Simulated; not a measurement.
# NCe, a composed functional: a self-consistent calculation at fixed positions

Program: an electronic-structure code (development build), plane waves with its own PAW datasets. The cell is a known structure type with other elements put in, at an estimated volume. It was generated, and needn't be a real material.

## Input

Lengths are in Å, energies in eV and positions fractional. Keys for the starting density, mixing and convergence are left out.

```yaml
crystal:
  lattice:
    - [0.0, 2.562423, 2.562423]
    - [2.562423, 0.0, 2.562423]
    - [2.562423, 2.562423, 0.0]
  atoms:
    - { symbol: "N", position: [0.0, 0.0, 0.0] }
    - { symbol: Ce, position: [0.5, 0.5, 0.5] }
kpoints:
  mp_grid: { grid: [6, 6, 6], shift: [0.0, 0.0, 0.0] }
magnetization:
  spin_polarized: false
scf:
  occupations: { method: gaussian, width: 0.0136 }
  lower_state_search: standard
hamiltonian:
  pseudopotentials: { kind: paw }
  xc: { exchange: r2scan, correlation: pbe }
basis:
  ecutwfc: 500
```

## Result

- Free energy: -6977.2078 eV per cell, -3488.6039 eV per atom (its zero depends on the PAW datasets)
- Energy extrapolated to zero smearing: -6977.2074 eV per cell
- Valence electrons: 17
- k-points at the start of the run: 16
- Spin: not polarised

Electrons near each atom are the smooth valence density's integral over a sphere (radii in Å: N 1.02, Ce 1.40). The spheres may overlap, only waves up to 11 Å⁻¹ are summed, and the values aren't ionic charges.

| Atom | Electrons |
|---|---|
| N 1 | 4.81 |
| Ce 2 | 9.34 |

Long-wave Fourier components of the smooth valence density, as its integral over the cell times exp(-iG·r), in electrons:

| h k l | d, Å | Re | Im |
|---|---|---|---|
| 0 0 1 | 2.959 | -0.94 | 0.00 |
| 0 1 0 | 2.959 | -0.94 | 0.00 |
| 1 0 0 | 2.959 | -0.94 | 0.00 |
| 1 1 1 | 2.959 | -0.94 | 0.00 |
| 0 1 1 | 2.562 | 6.29 | 0.00 |
| 1 0 1 | 2.562 | 6.29 | 0.00 |
| 1 1 0 | 2.562 | 6.29 | 0.00 |
| 0 1 -1 | 1.812 | 2.40 | 0.00 |
| 1 0 -1 | 1.812 | 2.40 | 0.00 |
| 1 1 2 | 1.812 | 2.40 | 0.00 |
| 1 2 1 | 1.812 | 2.40 | 0.00 |
| 1 -1 0 | 1.812 | 2.40 | 0.00 |
| 2 1 1 | 1.812 | 2.40 | 0.00 |
| 0 1 2 | 1.545 | 1.14 | 0.00 |

This state isn't known to be the ground state.
